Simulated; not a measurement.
# Ba2FeMoO6, PBE +U: a self-consistent calculation at fixed positions

Program: an electronic-structure code (development build), plane waves with its own PAW datasets. The cell is strained, with displaced atoms. It was generated, and needn't be a real material.

## Input

Lengths are in Å, energies in eV and positions fractional. Keys for the starting density, mixing and convergence are left out.

```yaml
crystal:
  lattice:
    - [-0.012868, 4.141758, 4.049899]
    - [4.13295, -0.051915, 4.088947]
    - [4.110915, 4.158771, -0.02988]
  atoms:
    - { symbol: Ba, position: [0.270024, 0.225004, 0.253144] }
    - { symbol: Ba, position: [0.756875, 0.754788, 0.735972] }
    - { symbol: Fe, position: [0.521239, 0.469338, 0.478633] }
    - { symbol: Mo, position: [0.029855, 0.968476, 0.97926] }
    - { symbol: O, position: [0.716163, 0.227621, 0.304371] }
    - { symbol: O, position: [0.258585, 0.768085, 0.239286] }
    - { symbol: O, position: [0.224719, 0.775016, 0.770521] }
    - { symbol: O, position: [0.744513, 0.263582, 0.777948] }
    - { symbol: O, position: [0.250112, 0.234439, 0.764321] }
    - { symbol: O, position: [0.770784, 0.740155, 0.246833] }
kpoints:
  mp_grid: { grid: [4, 4, 4], shift: [0.5, 0.5, 0.0] }
magnetization:
  spin_polarized: true
scf:
  occupations: { method: fermi_dirac }
hamiltonian:
  pseudopotentials: { kind: paw }
  xc: pbe
  hubbard:
    projectors: all-electron-ortho-atomic
    sites:
      - { species: Fe, l: d, u_eff: 1.78 }
      - { species: Mo, l: d, u_eff: 3.18 }
      - { species: O, l: p, u_eff: 0.0 }
    v: [{ species: [Fe, O], l: [d, p], v: 0.68, r_cut: 2.078 }]
basis:
  ecutwfc: 420
```

## Result

- Free energy: -24742.5606 eV per cell, -2474.2561 eV per atom (its zero depends on the PAW datasets)
- Energy extrapolated to zero smearing: -24742.5468 eV per cell
- Valence electrons: 86
- k-points at the start of the run: 32
- Spin: collinear
- Total spin moment of the cell: about -4.0 μB

Electrons near each atom are the smooth valence density's integral over a sphere (radii in Å: Ba 1.40, Fe 1.40, Mo 1.40, O 0.95). The spheres may overlap, only waves up to 11 Å⁻¹ are summed, and the values aren't ionic charges. The spin moments are the program's own, from other spheres that don't overlap.

| Atom | Electrons | Spin moment, μB |
|---|---|---|
| Ba 1 | 7.39 | 0.00 |
| Ba 2 | 7.39 | 0.00 |
| Fe 3 | 15.87 | -3.36 |
| Mo 4 | 13.66 | 0.27 |
| O 5 | 5.72 | -0.30 |
| O 6 | 5.66 | -0.06 |
| O 7 | 5.88 | -0.04 |
| O 8 | 5.64 | -0.05 |
| O 9 | 5.68 | -0.07 |
| O 10 | 5.67 | -0.04 |

Long-wave Fourier components of the smooth valence density, as its integral over the cell times exp(-iG·r), in electrons:

| h k l | d, Å | Re | Im |
|---|---|---|---|
| 0 1 0 | 4.811 | 0.18 | -0.58 |
| 0 0 1 | 4.777 | -2.86 | -0.39 |
| 1 0 0 | 4.751 | -3.68 | -0.08 |
| 1 1 1 | 4.732 | -1.12 | -1.38 |
| 1 0 1 | 4.176 | 22.1 | -0.90 |
| 0 1 1 | 4.128 | 21.4 | 7.68 |
| 1 1 0 | 4.084 | 21.7 | 1.62 |
| 1 -1 0 | 2.948 | 15.1 | -11.2 |
| 0 1 -1 | 2.944 | 15.6 | 2.67 |
| 1 1 2 | 2.924 | 15.9 | 9.90 |
| 1 2 1 | 2.906 | 14.6 | 4.90 |
| 1 0 -1 | 2.900 | 15.9 | -8.96 |
| 2 1 1 | 2.896 | 15.8 | 3.29 |
| 1 -1 1 | 2.528 | -3.68 | 0.34 |

This state isn't known to be the ground state.
